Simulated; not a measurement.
# Ca4Ir4Pb2, PBE: a self-consistent calculation at fixed positions

Program: an electronic-structure code (development build), plane waves with its own PAW datasets. The cell is a known structure type with other elements put in, then strained and with its atoms displaced. It was generated, and needn't be a real material.

## Input

Lengths are in Å, energies in eV and positions fractional. Keys for the starting density, mixing and convergence are left out.

```yaml
crystal:
  lattice:
    - [8.06894, 0.08135, 0.11106]
    - [0.08135, 7.873334, -0.082226]
    - [0.052855, -0.039133, 3.820578]
  atoms:
    - { symbol: Ca, position: [0.1653, 0.625558, 0.484859] }
    - { symbol: Ca, position: [0.289555, 0.210324, 0.495787] }
    - { symbol: Ca, position: [0.855154, 0.314073, 0.527998] }
    - { symbol: Ca, position: [0.683495, 0.879085, 0.468852] }
    - { symbol: Ir, position: [0.65707, 0.160895, 0.053063] }
    - { symbol: Ir, position: [0.867097, 0.586858, 0.026641] }
    - { symbol: Ir, position: [0.394122, 0.880508, 0.085105] }
    - { symbol: Ir, position: [0.128402, 0.385447, 0.978206] }
    - { symbol: Pb, position: [0.045559, 0.020393, 0.977473] }
    - { symbol: Pb, position: [0.463096, 0.557639, 0.043131] }
kpoints:
  mp_grid: { grid: [3, 3, 5], shift: [0.0, 0.0, 0.0] }
magnetization:
  spin_polarized: false
scf:
  occupations: { method: fermi_dirac }
  lower_state_search: "off"
hamiltonian:
  pseudopotentials: { kind: paw }
  xc: pbe
basis:
  ecutwfc: 420
```

## Result

- Free energy: -78819.7266 eV per cell, -7881.9727 eV per atom (its zero depends on the PAW datasets)
- Energy extrapolated to zero smearing: -78819.5705 eV per cell
- Valence electrons: 136
- k-points at the start of the run: 23
- Spin: not polarised

Electrons near each atom are the smooth valence density's integral over a sphere (radii in Å: Ca 1.40, Ir 1.40, Pb 1.40). The spheres may overlap, only waves up to 11 Å⁻¹ are summed, and the values aren't ionic charges.

| Atom | Electrons |
|---|---|
| Ca 1 | 8.68 |
| Ca 2 | 8.69 |
| Ca 3 | 8.73 |
| Ca 4 | 8.56 |
| Ir 5 | 15.76 |
| Ir 6 | 15.78 |
| Ir 7 | 15.80 |
| Ir 8 | 16.13 |
| Pb 9 | 12.01 |
| Pb 10 | 12.08 |

Long-wave Fourier components of the smooth valence density, as its integral over the cell times exp(-iG·r), in electrons:

| h k l | d, Å | Re | Im |
|---|---|---|---|
| 1 0 0 | 8.065 | 4.44 | -3.84 |
| 0 1 0 | 7.871 | -5.81 | -6.37 |
| 1 1 0 | 5.693 | -12.6 | -6.23 |
| 1 -1 0 | 5.575 | -17.7 | 13.6 |
| 2 0 0 | 4.033 | -3.07 | -1.52 |
| 0 2 0 | 3.935 | 8.52 | -4.44 |
| 0 0 1 | 3.819 | 37.3 | -12.7 |
| 2 1 0 | 3.620 | -17.4 | 1.07 |
| 1 2 0 | 3.566 | 18.9 | -4.42 |
| 2 -1 0 | 3.559 | 15.7 | -17.3 |
| 1 -2 0 | 3.508 | -4.77 | -2.21 |
| 1 0 1 | 3.489 | 0.32 | 10.5 |
| 0 1 -1 | 3.465 | -9.56 | 4.28 |
| 1 0 -1 | 3.415 | -2.52 | -10.9 |

This state isn't known to be the ground state.
